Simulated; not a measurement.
# Dy4As8Ge2, r2SCAN: a self-consistent calculation at fixed positions

Program: an electronic-structure code (development build), plane waves with its own PAW datasets. The cell is a crystal's, with a point defect. It was generated, and needn't be a real material.

## Input

Lengths are in Å, energies in eV and positions fractional. Keys for the starting density, mixing and convergence are left out.

```yaml
crystal:
  lattice:
    - [6.577494, -0.162953, 0.366557]
    - [-0.165075, 6.458167, 0.008398]
    - [-2.04722, 0.070632, 7.447963]
  atoms:
    - { symbol: Dy, position: [0.710553, 0.197296, 0.04564] }
    - { symbol: Dy, position: [0.294965, 0.71483, 0.960582] }
    - { symbol: Dy, position: [0.729618, 0.181724, 0.552746] }
    - { symbol: Dy, position: [0.187339, 0.715436, 0.445346] }
    - { symbol: As, position: [0.04263, 0.258554, 0.353876] }
    - { symbol: Ge, position: [0.937023, 0.79151, 0.652205] }
    - { symbol: As, position: [0.056757, 0.29467, 0.874892] }
    - { symbol: As, position: [0.928876, 0.823673, 0.081784] }
    - { symbol: As, position: [0.512167, 0.545311, 0.241827] }
    - { symbol: As, position: [0.480217, 0.961578, 0.762807] }
    - { symbol: Ge, position: [0.290379, 0.219365, 0.210314] }
    - { symbol: As, position: [0.727783, 0.817975, 0.791721] }
    - { symbol: As, position: [0.494829, 0.927778, 0.261073] }
    - { symbol: As, position: [0.481312, 0.473478, 0.751828] }
kpoints:
  mp_grid: { grid: [3, 3, 3], shift: [0.0, 0.0, 0.0] }
magnetization:
  spin_polarized: false
scf:
  occupations: { method: fermi_dirac }
  lower_state_search: standard
hamiltonian:
  pseudopotentials: { kind: paw }
  xc: r2scan
basis:
  ecutwfc: 500
```

## Result

- Free energy: -89977.6119 eV per cell, -6426.9723 eV per atom (its zero depends on the PAW datasets)
- Energy extrapolated to zero smearing: -89977.0815 eV per cell
- Valence electrons: 228
- k-points at the start of the run: 14
- Spin: not polarised

Electrons near each atom are the smooth valence density's integral over a sphere (radii in Å: Dy 1.40, As 1.40, Ge 1.40). The spheres may overlap, only waves up to 11 Å⁻¹ are summed, and the values aren't ionic charges.

| Atom | Electrons |
|---|---|
| Dy 1 | 17.87 |
| Dy 2 | 18.08 |
| Dy 3 | 17.83 |
| Dy 4 | 17.83 |
| As 5 | 14.30 |
| Ge 6 | 13.68 |
| As 7 | 13.92 |
| As 8 | 14.14 |
| As 9 | 14.24 |
| As 10 | 15.08 |
| Ge 11 | 13.22 |
| As 12 | 15.60 |
| As 13 | 14.35 |
| As 14 | 14.00 |

Long-wave Fourier components of the smooth valence density, as its integral over the cell times exp(-iG·r), in electrons:

| h k l | d, Å | Re | Im |
|---|---|---|---|
| 0 0 1 | 7.550 | 14.6 | 2.53 |
| 0 1 0 | 6.452 | 17.2 | 10.2 |
| 1 0 0 | 6.434 | -14.0 | 2.20 |
| 1 0 -1 | 5.502 | 12.7 | -0.36 |
| 0 1 1 | 4.921 | -16.7 | 4.39 |
| 0 1 -1 | 4.889 | 18.4 | -0.03 |
| 1 -1 0 | 4.668 | -18.3 | 29.0 |
| 1 0 1 | 4.456 | -30.7 | 0.86 |
| 1 1 0 | 4.451 | 20.2 | 20.2 |
| 1 -1 -1 | 4.284 | 12.8 | 7.03 |
| 1 1 -1 | 4.095 | 10.3 | -0.12 |
| 0 0 2 | 3.775 | -18.1 | 4.74 |
| 1 -1 1 | 3.717 | 5.51 | 6.70 |
| 1 1 1 | 3.618 | -16.9 | -6.93 |

This state isn't known to be the ground state.
